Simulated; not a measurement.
# Rh3Pa, HSE06: a self-consistent calculation at fixed positions

Program: an electronic-structure code (development build), plane waves with its own PAW datasets. The cell is strained, with displaced atoms. It was generated, and needn't be a real material.

## Input

Lengths are in Å, energies in eV and positions fractional. Keys for the starting density, mixing and convergence are left out.

```yaml
crystal:
  lattice:
    - [4.192649, 0.01297, 0.077178]
    - [0.01297, 4.116724, -0.032873]
    - [0.077178, -0.032873, 4.037206]
  atoms:
    - { symbol: Rh, position: [0.004215, 0.504698, 0.488909], spin: 1.0 }
    - { symbol: Rh, position: [0.490245, 0.004861, 0.517552], spin: 1.0 }
    - { symbol: Rh, position: [0.499331, 0.510835, 0.984668], spin: 1.0 }
    - { symbol: Pa, position: [0.995518, 0.013773, 0.979294] }
kpoints:
  mp_grid: { grid: [3, 3, 3], shift: [0, 0, 0] }
magnetization:
  spin_polarized: true
scf:
  occupations: { method: fermi_dirac }
hamiltonian:
  pseudopotentials: { kind: paw }
  xc: hse06
basis:
  ecutwfc: 420
```

## Result

The hybrid ran on the mesh above. Its free energy and density were then corrected to a 4×5×5 mesh, by adding the change that a PBE run showed between the two meshes.

- Free energy: -32866.7885 eV per cell, -8216.6971 eV per atom (its zero depends on the PAW datasets)
- Valence electrons: 64
- k-points at the start of the run: 14
- Spin: collinear, with every site's spin moment under 0.01 μB

Electrons near each atom are the smooth valence density's integral over a sphere (radii in Å: Rh 1.40, Pa 1.40). The spheres may overlap, only waves up to 11 Å⁻¹ are summed, and the values aren't ionic charges.

| Atom | Electrons |
|---|---|
| Rh 1 | 16.36 |
| Rh 2 | 16.36 |
| Rh 3 | 16.33 |
| Pa 4 | 9.71 |

Long-wave Fourier components of the smooth valence density, as its integral over the cell times exp(-iG·r), in electrons:

| h k l | d, Å | Re | Im |
|---|---|---|---|
| 1 0 0 | 4.190 | -5.94 | -1.02 |
| 0 1 0 | 4.116 | -5.99 | 0.25 |
| 0 0 1 | 4.035 | -6.02 | 2.73 |
| 1 0 1 | 2.963 | -6.17 | -1.33 |
| 1 1 0 | 2.946 | -6.17 | -0.69 |
| 1 -1 0 | 2.927 | -6.17 | 0.25 |
| 0 1 -1 | 2.905 | -6.13 | -1.12 |
| 0 1 1 | 2.858 | -6.04 | 1.79 |
| 1 0 -1 | 2.853 | -6.22 | 3.26 |
| 1 -1 1 | 2.413 | 28.3 | 2.58 |
| 1 1 1 | 2.396 | 28.2 | -0.09 |
| 1 1 -1 | 2.363 | 27.4 | -1.69 |
| 1 -1 -1 | 2.328 | 26.9 | 0.87 |
| 2 0 0 | 2.095 | 23.1 | 0.65 |

This state isn't known to be the ground state.
